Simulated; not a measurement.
# O6V4, a composed functional: a self-consistent calculation at fixed positions

Program: an electronic-structure code (development build), plane waves with its own PAW datasets. The cell is strained, with displaced atoms. It was generated, and needn't be a real material.

## Input

Lengths are in Å, energies in eV and positions fractional. Keys for the starting density, mixing and convergence are left out.

```yaml
crystal:
  lattice:
    - [4.35840218, 2.40685997, 0.01552709]
    - [4.38055557, -2.44494856, -0.00417798]
    - [5.65535061, -0.04298169, -4.75160652]
  atoms:
    - { symbol: O, position: [0.19628833, 0.49154034, 0.25218795] }
    - { symbol: O, position: [0.4801886, 0.79674428, 0.27046085] }
    - { symbol: O, position: [0.80115649, 0.47034138, 0.7814678] }
    - { symbol: O, position: [0.50959818, 0.20276476, 0.737617] }
    - { symbol: O, position: [0.18670138, 0.7932268, 0.74923191] }
    - { symbol: O, position: [0.79248875, 0.19181425, 0.25998738] }
    - { symbol: V, position: [0.75280622, 0.75964742, 0.96058198] }
    - { symbol: V, position: [0.23327372, 0.2114433, 0.54926909] }
    - { symbol: V, position: [0.21583722, 0.2285252, 0.06363956] }
    - { symbol: V, position: [0.77422595, 0.7518807, 0.46105438] }
kpoints:
  mp_grid: { grid: [5, 5, 4], shift: [0.5, 0.5, 0.0] }
magnetization:
  spin_polarized: false
scf:
  occupations: { method: fermi_dirac, width: 0.0439 }
  lower_state_search: "off"
hamiltonian:
  pseudopotentials: { kind: paw }
  xc: { exchange: r2scan, correlation: pbesol }
basis:
  ecutwfc: 500
```

## Result

- Free energy: -15102.9869 eV per cell, -1510.2987 eV per atom (its zero depends on the PAW datasets)
- Energy extrapolated to zero smearing: -15102.9672 eV per cell
- Valence electrons: 88
- k-points at the start of the run: 51
- Spin: not polarised

Electrons near each atom are the smooth valence density's integral over a sphere (radii in Å: O 0.95, V 1.40). The spheres may overlap, only waves up to 11 Å⁻¹ are summed, and the values aren't ionic charges.

| Atom | Electrons |
|---|---|
| O 1 | 5.82 |
| O 2 | 5.75 |
| O 3 | 5.72 |
| O 4 | 5.72 |
| O 5 | 6.19 |
| O 6 | 6.18 |
| V 7 | 13.83 |
| V 8 | 14.25 |
| V 9 | 13.88 |
| V 10 | 13.75 |

Long-wave Fourier components of the smooth valence density, as its integral over the cell times exp(-iG·r), in electrons:

| h k l | d, Å | Re | Im |
|---|---|---|---|
| 0 0 1 | 4.759 | -0.83 | -0.91 |
| 1 1 1 | 4.220 | -0.56 | 0.07 |
| 0 1 1 | 4.068 | -1.91 | -0.03 |
| 1 0 1 | 4.024 | -0.96 | 1.00 |
| 1 0 0 | 3.676 | 1.12 | 0.07 |
| 0 1 0 | 3.675 | 0.34 | -0.69 |
| 1 1 2 | 3.665 | -36.5 | -1.15 |
| 1 1 0 | 2.815 | -26.1 | -2.88 |
| 0 1 2 | 2.720 | -12.2 | 0.04 |
| 1 0 2 | 2.693 | -13.0 | 1.63 |
| 1 2 2 | 2.506 | -3.76 | 0.21 |
| 2 1 2 | 2.486 | -4.42 | 0.40 |
| 1 -1 0 | 2.426 | 15.7 | -0.94 |
| 1 0 -1 | 2.393 | 1.88 | 1.23 |

This state isn't known to be the ground state.
